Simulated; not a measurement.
# Cu4Ge2O8, PBE +U: a self-consistent calculation at fixed positions

Program: an electronic-structure code (development build), plane waves with its own PAW datasets. The cell matches entry 1524532 of the Crystallography Open Database, at 1.024 times its volume per atom.

## Input

Lengths are in Å, energies in eV and positions fractional. Keys for the starting density, mixing and convergence are left out.

```yaml
crystal:
  lattice:
    - [-2.81859854, 2.81859854, 4.73462064]
    - [2.81859854, -2.81859854, 4.73462064]
    - [2.81859854, 2.81859854, -4.73462064]
  atoms:
    - { symbol: Cu, position: [0.875, 0.625, 0.25], spin: 1.0 }
    - { symbol: Cu, position: [0.375, 0.625, 0.25], spin: 1.0 }
    - { symbol: Cu, position: [0.375, 0.625, 0.75], spin: 1.0 }
    - { symbol: Cu, position: [0.375, 0.125, 0.75], spin: 1.0 }
    - { symbol: Ge, position: [0.0, 0.0, 0.0] }
    - { symbol: Ge, position: [0.75, 0.25, 0.5] }
    - { symbol: O, position: [0.6, 0.359, 0.241] }
    - { symbol: O, position: [0.109, 0.368, 0.259] }
    - { symbol: O, position: [0.118, 0.359, 0.759] }
    - { symbol: O, position: [0.109, 0.85, 0.741] }
    - { symbol: O, position: [0.15, 0.891, 0.259] }
    - { symbol: O, position: [0.641, 0.4, 0.759] }
    - { symbol: O, position: [0.632, 0.891, 0.741] }
    - { symbol: O, position: [0.641, 0.882, 0.241] }
kpoints:
  mp_grid: { grid: [4, 4, 5], shift: [0.5, 0.5, 0.5] }
magnetization:
  spin_polarized: true
scf:
  occupations: { method: fermi_dirac }
  lower_state_search: full
hamiltonian:
  pseudopotentials: { kind: paw }
  xc: pbe
  hubbard:
    projectors: all-electron-ortho-atomic
    sites: [{ species: Cu, l: d, u: 4.77, j: 0.54 }]
basis:
  ecutwfc: 420
```

## Result

- Free energy: -39620.6896 eV per cell, -2830.0493 eV per atom (its zero depends on the PAW datasets)
- Energy extrapolated to zero smearing: -39620.6889 eV per cell
- Valence electrons: 152
- k-points at the start of the run: 26
- Spin: collinear
- Total spin moment of the cell: about 0.0 μB

Electrons near each atom are the smooth valence density's integral over a sphere (radii in Å: Cu 1.40, Ge 1.40, O 0.95). The spheres may overlap, only waves up to 11 Å⁻¹ are summed, and the values aren't ionic charges. The spin moments are the program's own, from other spheres that don't overlap.

| Atom | Electrons | Spin moment, μB |
|---|---|---|
| Cu 1 | 18.90 | -0.66 |
| Cu 2 | 18.90 | 0.66 |
| Cu 3 | 18.90 | 0.66 |
| Cu 4 | 18.90 | -0.66 |
| Ge 5 | 14.54 | 0.00 |
| Ge 6 | 14.54 | 0.00 |
| O 7 | 5.74 | -0.01 |
| O 8 | 5.74 | 0.01 |
| O 9 | 5.74 | 0.01 |
| O 10 | 5.74 | -0.01 |
| O 11 | 5.74 | -0.01 |
| O 12 | 5.74 | -0.01 |
| O 13 | 5.74 | 0.01 |
| O 14 | 5.74 | 0.01 |

Long-wave Fourier components of the smooth valence density, as its integral over the cell times exp(-iG·r), in electrons:

| h k l | d, Å | Re | Im |
|---|---|---|---|
| 0 1 0 | 4.844 | -11.5 | 11.5 |
| 0 1 -1 | 4.844 | -11.5 | -11.5 |
| 1 0 0 | 4.844 | -11.5 | -11.5 |
| 1 0 -1 | 4.844 | -11.5 | 11.5 |
| 0 2 -1 | 3.049 | 18.5 | 0.00 |
| 1 1 0 | 3.049 | 18.5 | 0.00 |
| 1 1 -2 | 3.049 | 18.5 | 0.00 |
| 2 0 -1 | 3.049 | 18.5 | 0.00 |
| 1 -1 1 | 2.819 | 18.3 | 0.00 |
| 1 -1 -1 | 2.819 | 18.3 | 0.00 |
| 1 2 -2 | 2.754 | 32.8 | -32.8 |
| 1 2 -1 | 2.754 | 32.8 | 32.8 |
| 2 1 -2 | 2.754 | 32.8 | 32.8 |
| 2 1 -1 | 2.754 | 32.8 | -32.8 |

This state isn't known to be the ground state.
